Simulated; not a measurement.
# Ge2Lu6B, PBE: a self-consistent calculation at fixed positions

Program: an electronic-structure code (development build), plane waves with its own PAW datasets. The cell is a known structure type with other elements put in, at an estimated volume. It was generated, and needn't be a real material.

## Input

Lengths are in Å, energies in eV and positions fractional. Keys for the starting density, mixing and convergence are left out.

```yaml
crystal:
  lattice:
    - [3.882314, 6.724363, 0.0]
    - [-3.882314, 6.724363, 0.0]
    - [0.0, 0.0, 3.810347]
  atoms:
    - { symbol: Ge, position: [0.3333, 0.3334, 0.5] }
    - { symbol: Ge, position: [0.6667, 0.6666, 0.5] }
    - { symbol: Lu, position: [0.5996, 0.4004, 0.0] }
    - { symbol: Lu, position: [0.4004, 0.0, 0.0] }
    - { symbol: Lu, position: [0.0, 0.5996, 0.0] }
    - { symbol: Lu, position: [0.2418, 0.7582, 0.5] }
    - { symbol: Lu, position: [0.7582, 0.0, 0.5] }
    - { symbol: Lu, position: [0.0, 0.2418, 0.5] }
    - { symbol: B, position: [0.0, 0.0, 0.0] }
kpoints:
  mp_grid: { grid: [3, 3, 5], shift: [0.0, 0.0, 0.5] }
magnetization:
  spin_polarized: false
scf:
  occupations: { method: cold, width: 0.0205 }
  lower_state_search: "off"
hamiltonian:
  pseudopotentials: { kind: paw }
  xc: pbe
basis:
  ecutwfc: 420
```

## Result

- Free energy: -97143.7998 eV per cell, -10793.7555 eV per atom (its zero depends on the PAW datasets)
- Energy extrapolated to zero smearing: -97143.7992 eV per cell
- Valence electrons: 181
- k-points at the start of the run: 12
- Spin: not polarised

Electrons near each atom are the smooth valence density's integral over a sphere (radii in Å: Ge 1.40, Lu 1.40, B 1.15). The spheres may overlap, only waves up to 11 Å⁻¹ are summed, and the values aren't ionic charges.

| Atom | Electrons |
|---|---|
| Ge 1 | 13.01 |
| Ge 2 | 13.01 |
| Lu 3 | 22.86 |
| Lu 4 | 22.86 |
| Lu 5 | 22.86 |
| Lu 6 | 22.96 |
| Lu 7 | 22.96 |
| Lu 8 | 22.96 |
| B 9 | 2.50 |

Long-wave Fourier components of the smooth valence density, as its integral over the cell times exp(-iG·r), in electrons:

| h k l | d, Å | Re | Im |
|---|---|---|---|
| 0 1 0 | 6.724 | 0.79 | 0.00 |
| 1 0 0 | 6.724 | 0.80 | 0.00 |
| 1 1 0 | 6.724 | 0.80 | 0.00 |
| 1 2 0 | 3.882 | -18.7 | -4.42 |
| 1 -1 0 | 3.882 | -18.7 | -4.42 |
| 2 1 0 | 3.882 | -18.7 | 4.42 |
| 0 0 1 | 3.810 | -20.1 | 0.00 |
| 0 2 0 | 3.362 | 3.04 | 0.00 |
| 2 0 0 | 3.362 | 3.01 | 0.00 |
| 2 2 0 | 3.362 | 3.01 | 0.00 |
| 0 1 1 | 3.315 | -19.4 | 0.00 |
| 0 1 -1 | 3.315 | -19.4 | 0.00 |
| 1 0 1 | 3.315 | -19.4 | 0.00 |
| 1 0 -1 | 3.315 | -19.4 | 0.00 |

This state isn't known to be the ground state.
